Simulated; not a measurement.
# InFe2Na3O6, LDA +U: a self-consistent calculation at fixed positions

Program: an electronic-structure code (development build), plane waves with its own PAW datasets. The cell is a known structure type with other elements put in, then strained and with its atoms displaced. It was generated, and needn't be a real material.

## Input

Lengths are in Å, energies in eV and positions fractional. Keys for the starting density, mixing and convergence are left out.

```yaml
crystal:
  lattice:
    - [2.609351, 4.515655, -0.006073]
    - [2.607359, -4.514504, -0.000433]
    - [1.750777, 0.003672, -5.262539]
  atoms:
    - { symbol: In, position: [0.008787, 0.003329, 0.9948] }
    - { symbol: Fe, position: [0.675182, 0.338813, 0.998736], spin: 4.0 }
    - { symbol: Fe, position: [0.331967, 0.663193, 0.998097], spin: -4.0 }
    - { symbol: Na, position: [0.506762, 0.512194, 0.497277] }
    - { symbol: Na, position: [0.832415, 0.17082, 0.500388] }
    - { symbol: Na, position: [0.164081, 0.830248, 0.502054] }
    - { symbol: O, position: [0.623611, 0.938182, 0.201994] }
    - { symbol: O, position: [0.07406, 0.376714, 0.787518] }
    - { symbol: O, position: [0.38034, 0.069256, 0.795155] }
    - { symbol: O, position: [0.929122, 0.623127, 0.201766] }
    - { symbol: O, position: [0.758138, 0.754321, 0.806362] }
    - { symbol: O, position: [0.25657, 0.256079, 0.199554] }
kpoints:
  mp_grid: { grid: [4, 4, 4], shift: [0.0, 0.0, 0.0] }
magnetization:
  spin_polarized: true
scf:
  occupations: { method: fermi_dirac }
  lower_state_search: "off"
hamiltonian:
  pseudopotentials: { kind: paw }
  xc: lda
  hubbard:
    projectors: all-electron-ortho-atomic
    sites: [{ species: Fe, l: d, u_eff: 4.42 }]
basis:
  ecutwfc: 420
```

## Result

- Free energy: -22024.3996 eV per cell, -1835.3666 eV per atom (its zero depends on the PAW datasets)
- Energy extrapolated to zero smearing: -22024.3994 eV per cell
- Valence electrons: 108
- k-points at the start of the run: 36
- Spin: collinear
- Total spin moment of the cell: about 0.0 μB

Electrons near each atom are the smooth valence density's integral over a sphere (radii in Å: In 1.40, Fe 1.40, Na 1.40, O 0.95). The spheres may overlap, only waves up to 11 Å⁻¹ are summed, and the values aren't ionic charges. The spin moments are the program's own, from other spheres that don't overlap.

| Atom | Electrons | Spin moment, μB |
|---|---|---|
| In 1 | 13.17 | 0.00 |
| Fe 2 | 15.59 | 3.88 |
| Fe 3 | 15.53 | -3.87 |
| Na 4 | 8.66 | 0.00 |
| Na 5 | 8.63 | 0.00 |
| Na 6 | 8.63 | 0.00 |
| O 7 | 5.73 | 0.01 |
| O 8 | 5.75 | -0.01 |
| O 9 | 5.76 | -0.01 |
| O 10 | 5.76 | 0.01 |
| O 11 | 5.77 | 0.00 |
| O 12 | 5.74 | -0.01 |

Long-wave Fourier components of the smooth valence density, as its integral over the cell times exp(-iG·r), in electrons:

| h k l | d, Å | Re | Im |
|---|---|---|---|
| 0 0 1 | 5.260 | 24.2 | 0.66 |
| 1 -1 0 | 4.515 | -0.71 | -0.12 |
| 1 0 0 | 4.339 | -0.76 | 0.15 |
| 0 1 0 | 4.339 | -2.27 | 0.20 |
| 1 0 1 | 3.927 | -0.93 | 0.52 |
| 0 1 1 | 3.924 | -2.00 | 0.28 |
| 1 -1 1 | 3.428 | -2.24 | -0.43 |
| 1 -1 -1 | 3.424 | -2.04 | -0.57 |
| 0 1 -1 | 2.968 | -4.16 | -0.69 |
| 1 0 -1 | 2.966 | -4.17 | -0.83 |
| 0 0 2 | 2.630 | 25.8 | 0.51 |
| 1 0 2 | 2.592 | -4.51 | 0.31 |
| 0 1 2 | 2.590 | -5.81 | 1.19 |
| 1 1 1 | 2.575 | 6.46 | 0.20 |

This state isn't known to be the ground state.
